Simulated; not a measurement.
# Bi2Co2O6, a composed functional: a self-consistent calculation at fixed positions

Program: an electronic-structure code (development build), plane waves with its own PAW datasets. The cell is a known structure type with other elements put in, at an estimated volume. It was generated, and needn't be a real material.

## Input

Lengths are in Å, energies in eV and positions fractional. Keys for the starting density, mixing and convergence are left out.

```yaml
crystal:
  lattice:
    - [2.80518044, 4.85871054, 0.0]
    - [-2.80518044, 4.85871054, 0.0]
    - [0.0, -3.23914036, 4.64115805]
  atoms:
    - { symbol: Bi, position: [0.0, 0.0, 0.0] }
    - { symbol: Bi, position: [0.5, 0.5, 0.5] }
    - { symbol: Co, position: [0.2212, 0.2212, 0.6636] }
    - { symbol: Co, position: [0.7212, 0.7212, 0.1636] }
    - { symbol: O, position: [0.3973, 0.5233, 0.8629] }
    - { symbol: O, position: [0.9423, 0.3973, 0.8629] }
    - { symbol: O, position: [0.5233, 0.9423, 0.8629] }
    - { symbol: O, position: [0.4423, 0.0233, 0.3629] }
    - { symbol: O, position: [0.0233, 0.8973, 0.3629] }
    - { symbol: O, position: [0.8973, 0.4423, 0.3629] }
kpoints:
  mp_grid: { grid: [4, 4, 4], shift: [0.0, 0.0, 0.0] }
magnetization:
  spin_polarized: false
scf:
  occupations: { method: fermi_dirac }
  lower_state_search: "off"
hamiltonian:
  pseudopotentials: { kind: paw }
  xc:
    exchange: { pbe: { weight: 1.0, kappa: 1.073, mu: 0.1953 } }
    correlation: { pbe: { weight: 1.0, beta: 0.047 } }
basis:
  ecutwfc: 420
```

## Result

- Free energy: -38399.5392 eV per cell, -3839.9539 eV per atom (its zero depends on the PAW datasets)
- Energy extrapolated to zero smearing: -38399.4576 eV per cell
- Valence electrons: 100
- k-points at the start of the run: 13
- Spin: not polarised

Electrons near each atom are the smooth valence density's integral over a sphere (radii in Å: Bi 1.40, Co 1.39, O 0.95). The spheres may overlap, only waves up to 11 Å⁻¹ are summed, and the values aren't ionic charges.

| Atom | Electrons |
|---|---|
| Bi 1 | 12.59 |
| Bi 2 | 12.59 |
| Co 3 | 16.94 |
| Co 4 | 16.94 |
| O 5 | 5.60 |
| O 6 | 5.60 |
| O 7 | 5.60 |
| O 8 | 5.60 |
| O 9 | 5.60 |
| O 10 | 5.60 |

Long-wave Fourier components of the smooth valence density, as the integral over the cell of the density times exp(-iG·r), in electrons:

| h k l | d, Å | Re | Im |
|---|---|---|---|
| 0 1 -1 | 3.984 | -12.7 | 15.8 |
| 1 0 -1 | 3.984 | -12.7 | 15.8 |
| 1 1 0 | 3.984 | -12.7 | -15.8 |
| 1 1 -2 | 2.830 | 28.7 | -9.96 |
| 0 1 1 | 2.830 | 28.7 | 9.96 |
| 1 0 1 | 2.830 | 28.7 | 9.96 |
| 1 2 -1 | 2.805 | 29.0 | 0.00 |
| 1 -1 0 | 2.805 | 29.0 | 0.00 |
| 2 1 -1 | 2.805 | 29.0 | 0.00 |
| 1 2 -2 | 2.401 | 8.41 | 7.17 |
| 1 -1 1 | 2.401 | -8.41 | 7.17 |
| 1 -1 -1 | 2.401 | 8.41 | 7.17 |
| 2 1 -2 | 2.401 | -8.41 | -7.17 |
| 1 2 0 | 2.401 | -8.41 | 7.17 |

This state isn't known to be the ground state. Spin polarisation was switched off, and a magnetic state may lie much lower.
